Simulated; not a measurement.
# Y3F9, PBE: a self-consistent calculation at fixed positions

Program: an electronic-structure code (development build), plane waves with its own PAW datasets. The cell matches entry 1011296 of the Crystallography Open Database, at 1.038 times its volume per atom.

## Input

Lengths are in Å, energies in eV and positions fractional. Keys for the starting density, mixing and convergence are left out.

```yaml
crystal:
  lattice:
    - [5.714685, 0.0, 0.0]
    - [0.0, 5.714685, 0.0]
    - [0.0, 0.0, 5.714685]
  atoms:
    - { symbol: "Y", position: [0.5, 0.5, 0.0] }
    - { symbol: "Y", position: [0.0, 0.5, 0.5] }
    - { symbol: "Y", position: [0.5, 0.0, 0.5] }
    - { symbol: F, position: [0.5, 0.5, 0.5] }
    - { symbol: F, position: [0.25, 0.25, 0.25] }
    - { symbol: F, position: [0.75, 0.25, 0.25] }
    - { symbol: F, position: [0.75, 0.75, 0.25] }
    - { symbol: F, position: [0.25, 0.75, 0.25] }
    - { symbol: F, position: [0.25, 0.75, 0.75] }
    - { symbol: F, position: [0.75, 0.75, 0.75] }
    - { symbol: F, position: [0.75, 0.25, 0.75] }
    - { symbol: F, position: [0.25, 0.25, 0.75] }
kpoints:
  mp_grid: { grid: [3, 3, 3], shift: [0.5, 0.5, 0.5] }
magnetization:
  spin_polarized: false
scf:
  occupations: { method: fermi_dirac }
  lower_state_search: "off"
hamiltonian:
  pseudopotentials: { kind: paw }
  xc: pbe
basis:
  ecutwfc: 420
```

## Result

- Free energy: -18841.8783 eV per cell, -1570.1565 eV per atom (its zero depends on the PAW datasets)
- Energy extrapolated to zero smearing: -18841.8783 eV per cell
- Valence electrons: 96
- k-points at the start of the run: 4
- Spin: not polarised

Electrons near each atom are the smooth valence density's integral over a sphere (radii in Å: Y 1.40, F 0.96). The spheres may overlap, only waves up to 11 Å⁻¹ are summed, and the values aren't ionic charges.

| Atom | Electrons |
|---|---|
| Y 1 | 8.50 |
| Y 2 | 8.50 |
| Y 3 | 8.50 |
| F 4 | 6.70 |
| F 5 | 6.69 |
| F 6 | 6.69 |
| F 7 | 6.69 |
| F 8 | 6.69 |
| F 9 | 6.69 |
| F 10 | 6.69 |
| F 11 | 6.69 |
| F 12 | 6.69 |

Long-wave Fourier components of the smooth valence density, as the integral over the cell of the density times exp(-iG·r), in electrons:

| h k l | d, Å | Re | Im |
|---|---|---|---|
| 0 0 1 | 5.715 | -14.9 | 0.00 |
| 0 1 0 | 5.715 | -14.9 | 0.00 |
| 1 0 0 | 5.715 | -14.9 | 0.00 |
| 0 1 1 | 4.041 | -0.23 | 0.00 |
| 0 1 -1 | 4.041 | -0.23 | 0.00 |
| 1 0 1 | 4.041 | -0.23 | 0.00 |
| 1 0 -1 | 4.041 | -0.23 | 0.00 |
| 1 1 0 | 4.041 | -0.23 | 0.00 |
| 1 -1 0 | 4.041 | -0.23 | 0.00 |
| 1 1 1 | 3.299 | 11.4 | 0.00 |
| 1 1 -1 | 3.299 | 11.4 | 0.00 |
| 1 -1 1 | 3.299 | 11.4 | 0.00 |
| 1 -1 -1 | 3.299 | 11.4 | 0.00 |
| 0 0 2 | 2.857 | -22.9 | 0.00 |

This state isn't known to be the ground state.
